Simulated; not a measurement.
# Cd4Sb4S4Hg, a composed functional: a self-consistent calculation at fixed positions

Program: an electronic-structure code (development build), plane waves with its own PAW datasets. The cell is a crystal's, with a point defect. It was generated, and needn't be a real material.

## Input

Lengths are in Å, energies in eV and positions fractional. Keys for the starting density, mixing and convergence are left out.

```yaml
crystal:
  lattice:
    - [6.755322, -0.039376, 0.096927]
    - [-0.039376, 6.683105, 0.064087]
    - [0.096927, 0.064087, 6.642219]
  atoms:
    - { symbol: Cd, position: [0.993055, 0.998449, 0.972829] }
    - { symbol: Cd, position: [0.503598, 0.965252, 0.494015] }
    - { symbol: Cd, position: [0.506585, 0.532982, 0.982736] }
    - { symbol: Cd, position: [0.996684, 0.493079, 0.5089] }
    - { symbol: Sb, position: [0.604243, 0.632961, 0.608151] }
    - { symbol: Sb, position: [0.870092, 0.352887, 0.152404] }
    - { symbol: Sb, position: [0.136994, 0.851931, 0.378894] }
    - { symbol: Sb, position: [0.378905, 0.083616, 0.8877] }
    - { symbol: S, position: [0.374561, 0.389445, 0.407362] }
    - { symbol: S, position: [0.099532, 0.629019, 0.862588] }
    - { symbol: S, position: [0.880648, 0.111438, 0.602728] }
    - { symbol: S, position: [0.629708, 0.868203, 0.118378] }
    - { symbol: Hg, position: [0.181336, 0.183123, 0.590341] }
kpoints:
  mp_grid: { grid: [3, 3, 3], shift: [0.0, 0.0, 0.5] }
magnetization:
  spin_polarized: false
scf:
  occupations: { method: fermi_dirac, width: 0.115 }
  lower_state_search: "off"
hamiltonian:
  pseudopotentials: { kind: paw }
  xc: { exchange: { slater: 0.62, rpbe: 0.38 }, correlation: vwn5 }
total_charge: -2
basis:
  ecutwfc: 420
```

## Result

- Free energy: -75654.6637 eV per cell, -5819.5895 eV per atom (its zero depends on the PAW datasets)
- Energy extrapolated to zero smearing: -75654.5420 eV per cell
- Valence electrons: 186
- k-points at the start of the run: 14
- Spin: not polarised

Electrons near each atom are the smooth valence density's integral over a sphere (radii in Å: Cd 1.40, Sb 1.40, S 1.32, Hg 1.40). The spheres may overlap, only waves up to 11 Å⁻¹ are summed, and the values aren't ionic charges.

| Atom | Electrons |
|---|---|
| Cd 1 | 18.91 |
| Cd 2 | 19.10 |
| Cd 3 | 18.84 |
| Cd 4 | 19.11 |
| Sb 5 | 13.36 |
| Sb 6 | 13.16 |
| Sb 7 | 13.30 |
| Sb 8 | 13.36 |
| S 9 | 5.54 |
| S 10 | 5.24 |
| S 11 | 5.75 |
| S 12 | 5.31 |
| Hg 13 | 19.60 |

Long-wave Fourier components of the smooth valence density, as its integral over the cell times exp(-iG·r), in electrons:

| h k l | d, Å | Re | Im |
|---|---|---|---|
| 1 0 0 | 6.753 | 5.90 | -14.8 |
| 0 1 0 | 6.682 | 9.65 | -5.14 |
| 0 0 1 | 6.639 | -18.7 | 12.7 |
| 1 0 1 | 4.805 | 4.13 | 4.75 |
| 1 -1 0 | 4.779 | 11.3 | -3.44 |
| 0 1 1 | 4.756 | 4.93 | 3.64 |
| 1 1 0 | 4.721 | -7.86 | -36.3 |
| 1 0 -1 | 4.667 | -15.8 | 22.4 |
| 0 1 -1 | 4.664 | -4.70 | -6.76 |
| 1 1 1 | 3.911 | 53.3 | -2.67 |
| 1 -1 1 | 3.891 | 28.1 | 18.9 |
| 1 -1 -1 | 3.866 | 28.3 | -25.2 |
| 1 1 -1 | 3.787 | 41.8 | 21.1 |
| 2 0 0 | 3.376 | 50.8 | -9.76 |

This state isn't known to be the ground state.
